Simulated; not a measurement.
# C2SH6, a composed functional: a self-consistent calculation at fixed positions

Program: an electronic-structure code (development build), plane waves with its own PAW datasets. The system is an isolated atom, molecule or cluster in a periodic box.

## Input

Lengths are in Å, energies in eV and positions fractional. Keys for the starting density, mixing and convergence are left out.

```yaml
crystal:
  lattice:
    - [11.964208, 0.0, 0.0]
    - [0.0, 11.974723, 0.0]
    - [0.0, 0.0, 11.044047]
  atoms:
    - { symbol: C, position: [0.584419475, 0.567036508, 0.541066329] }
    - { symbol: S, position: [0.556099207, 0.484020773, 0.404888503] }
    - { symbol: C, position: [0.420259046, 0.442533642, 0.439037219] }
    - { symbol: H, position: [0.629171005, 0.512089618, 0.605745769] }
    - { symbol: H, position: [0.636067669, 0.636387227, 0.521592304] }
    - { symbol: H, position: [0.510245354, 0.594302569, 0.568282038] }
    - { symbol: H, position: [0.363932331, 0.503706824, 0.394254231] }
    - { symbol: H, position: [0.40584873, 0.452988474, 0.538314754] }
    - { symbol: H, position: [0.404843319, 0.363612773, 0.405362142] }
kpoints:
  mp_grid: { grid: [1, 1, 1], shift: [0.0, 0.0, 0.0] }
magnetization:
  spin_polarized: false
scf:
  occupations: { method: fermi_dirac }
  lower_state_search: "off"
hamiltonian:
  pseudopotentials: { kind: paw }
  xc:
    exchange: { pbe: { weight: 1.0, kappa: 1.17, mu: 0.2287 } }
    correlation: { pbe: { weight: 1.0, beta: 0.0481 } }
basis:
  ecutwfc: 420
```

## Result

- Free energy: -1511.9733 eV per cell, -167.9970 eV per atom (its zero depends on the PAW datasets)
- Energy extrapolated to zero smearing: -1511.9733 eV per cell
- Valence electrons: 20
- k-points at the start of the run: 1
- Spin: not polarised

Electrons near each atom are the smooth valence density's integral over a sphere (radii in Å: C 1.06, S 1.32, H 0.66). The spheres may overlap, only waves up to 11 Å⁻¹ are summed, and the values aren't ionic charges.

| Atom | Electrons |
|---|---|
| C 1 | 4.61 |
| S 2 | 5.78 |
| C 3 | 4.61 |
| H 4 | 0.86 |
| H 5 | 0.92 |
| H 6 | 1.01 |
| H 7 | 0.86 |
| H 8 | 0.85 |
| H 9 | 0.95 |

Long-wave Fourier components of the smooth valence density, as its integral over the cell times exp(-iG·r), in electrons:

| h k l | d, Å | Re | Im |
|---|---|---|---|
| 0 1 0 | 11.975 | -17.8 | -0.04 |
| 1 0 0 | 11.964 | -16.6 | 1.84 |
| 0 0 1 | 11.044 | -17.0 | -3.52 |
| 1 1 0 | 8.464 | 12.5 | -1.51 |
| 1 -1 0 | 8.464 | 17.1 | -1.72 |
| 0 1 1 | 8.118 | 13.2 | 3.12 |
| 0 1 -1 | 8.118 | 16.9 | -3.40 |
| 1 0 1 | 8.115 | 12.9 | 1.55 |
| 1 0 -1 | 8.115 | 15.3 | -4.60 |
| 1 1 1 | 6.718 | -7.91 | -1.55 |
| 1 1 -1 | 6.718 | -12.9 | 4.22 |
| 1 -1 1 | 6.718 | -15.2 | -1.56 |
| 1 -1 -1 | 6.718 | -14.1 | 4.07 |
| 0 2 0 | 5.987 | 12.3 | 0.20 |

This state isn't known to be the ground state.
